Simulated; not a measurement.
# Sr, PBE: a self-consistent calculation at fixed positions

Program: an electronic-structure code (development build), plane waves with its own PAW datasets. The cell is a known structure type with other elements put in, at an estimated volume. It was generated, and needn't be a real material.

## Input

Lengths are in Å, energies in eV and positions fractional. Keys for the starting density, mixing and convergence are left out.

```yaml
crystal:
  lattice:
    - [0.0, 2.541994, 2.541994]
    - [2.541994, 0.0, 2.541994]
    - [2.541994, 2.541994, 0.0]
  atoms:
    - { symbol: Sr, position: [0.0, 0.0, 0.0] }
kpoints:
  mp_grid: { grid: [6, 6, 6], shift: [0.0, 0.0, 0.0] }
magnetization:
  spin_polarized: false
scf:
  occupations: { method: fermi_dirac }
  lower_state_search: "off"
hamiltonian:
  pseudopotentials: { kind: paw }
  xc: pbe
basis:
  ecutwfc: 420
```

## Result

- Free energy: -3543.5818 eV per cell, -3543.5818 eV per atom (its zero depends on the PAW datasets)
- Energy extrapolated to zero smearing: -3543.5559 eV per cell
- Valence electrons: 10
- k-points at the start of the run: 16
- Spin: not polarised

Electrons near each atom are the smooth valence density's integral over a sphere (radii in Å: Sr 1.40). The spheres may overlap, only waves up to 11 Å⁻¹ are summed, and the values aren't ionic charges.

| Atom | Electrons |
|---|---|
| Sr 1 | 8.18 |

Long-wave Fourier components of the smooth valence density, as its integral over the cell times exp(-iG·r), in electrons:

| h k l | d, Å | Re | Im |
|---|---|---|---|
| 0 0 1 | 2.935 | 4.42 | 0.00 |
| 0 1 0 | 2.935 | 4.42 | 0.00 |
| 1 0 0 | 2.935 | 4.42 | 0.00 |
| 1 1 1 | 2.935 | 4.42 | 0.00 |
| 0 1 1 | 2.542 | 3.75 | 0.00 |
| 1 0 1 | 2.542 | 3.75 | 0.00 |
| 1 1 0 | 2.542 | 3.75 | 0.00 |
| 0 1 -1 | 1.798 | 1.70 | 0.00 |
| 1 0 -1 | 1.798 | 1.70 | 0.00 |
| 1 1 2 | 1.798 | 1.70 | 0.00 |
| 1 2 1 | 1.798 | 1.70 | 0.00 |
| 1 -1 0 | 1.798 | 1.70 | 0.00 |
| 2 1 1 | 1.798 | 1.70 | 0.00 |
| 0 1 2 | 1.533 | 0.86 | 0.00 |

This state isn't known to be the ground state.
